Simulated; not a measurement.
# C2, a composed functional: a self-consistent calculation at fixed positions

Program: an electronic-structure code (development build), plane waves with its own PAW datasets. The cell is a crystal's, with a point defect. It was generated, and needn't be a real material.

## Input

Lengths are in Å, energies in eV and positions fractional. Keys for the starting density, mixing and convergence are left out.

```yaml
crystal:
  lattice:
    - [-0.047655, 3.75693, 0.045609]
    - [3.6406, -0.047655, -0.031569]
    - [1.823115, 1.816147, -3.098037]
  atoms:
    - { symbol: C, position: [0.408264, 0.386904, 0.198042] }
    - { symbol: C, position: [0.616731, 0.579337, 0.80995] }
kpoints:
  mp_grid: { grid: [6, 6, 6], shift: [0.5, 0.5, 0.0] }
magnetization:
  spin_polarized: false
scf:
  occupations: { method: fermi_dirac }
  lower_state_search: "off"
hamiltonian:
  pseudopotentials: { kind: paw }
  xc:
    exchange: { pbe: { weight: 1.0, kappa: 1.097, mu: 0.22 } }
    correlation: { pbe: { weight: 1.0, beta: 0.0627 } }
basis:
  ecutwfc: 420
```

## Result

- Free energy: -494.9303 eV per cell, -247.4652 eV per atom (its zero depends on the PAW datasets)
- Energy extrapolated to zero smearing: -494.8774 eV per cell
- Valence electrons: 8
- k-points at the start of the run: 108
- Spin: not polarised

Electrons near each atom are the smooth valence density's integral over a sphere (radii in Å: C 1.06). The spheres may overlap, only waves up to 11 Å⁻¹ are summed, and the values aren't ionic charges.

| Atom | Electrons |
|---|---|
| C 1 | 3.96 |
| C 2 | 3.96 |

Long-wave Fourier components of the smooth valence density, as its integral over the cell times exp(-iG·r), in electrons:

| h k l | d, Å | Re | Im |
|---|---|---|---|
| 1 0 0 | 3.248 | -3.83 | 0.30 |
| 1 0 1 | 3.179 | -3.97 | 0.41 |
| 0 1 1 | 3.163 | -3.84 | -0.31 |
| 0 1 0 | 3.117 | -3.80 | -0.41 |
| 0 0 1 | 3.104 | 1.81 | -0.05 |
| 1 -1 0 | 2.647 | 3.69 | -0.69 |
| 1 1 1 | 2.581 | 3.63 | 0.01 |
| 1 -1 -1 | 2.044 | 0.90 | -0.14 |
| 1 1 0 | 1.989 | 0.90 | 0.02 |
| 1 -1 1 | 1.986 | 1.03 | -0.22 |
| 1 1 2 | 1.980 | 1.03 | -0.02 |
| 2 0 1 | 1.878 | 1.94 | -0.36 |
| 1 0 -1 | 1.831 | 0.20 | -0.01 |
| 0 2 1 | 1.820 | 1.81 | 0.34 |

This state isn't known to be the ground state.
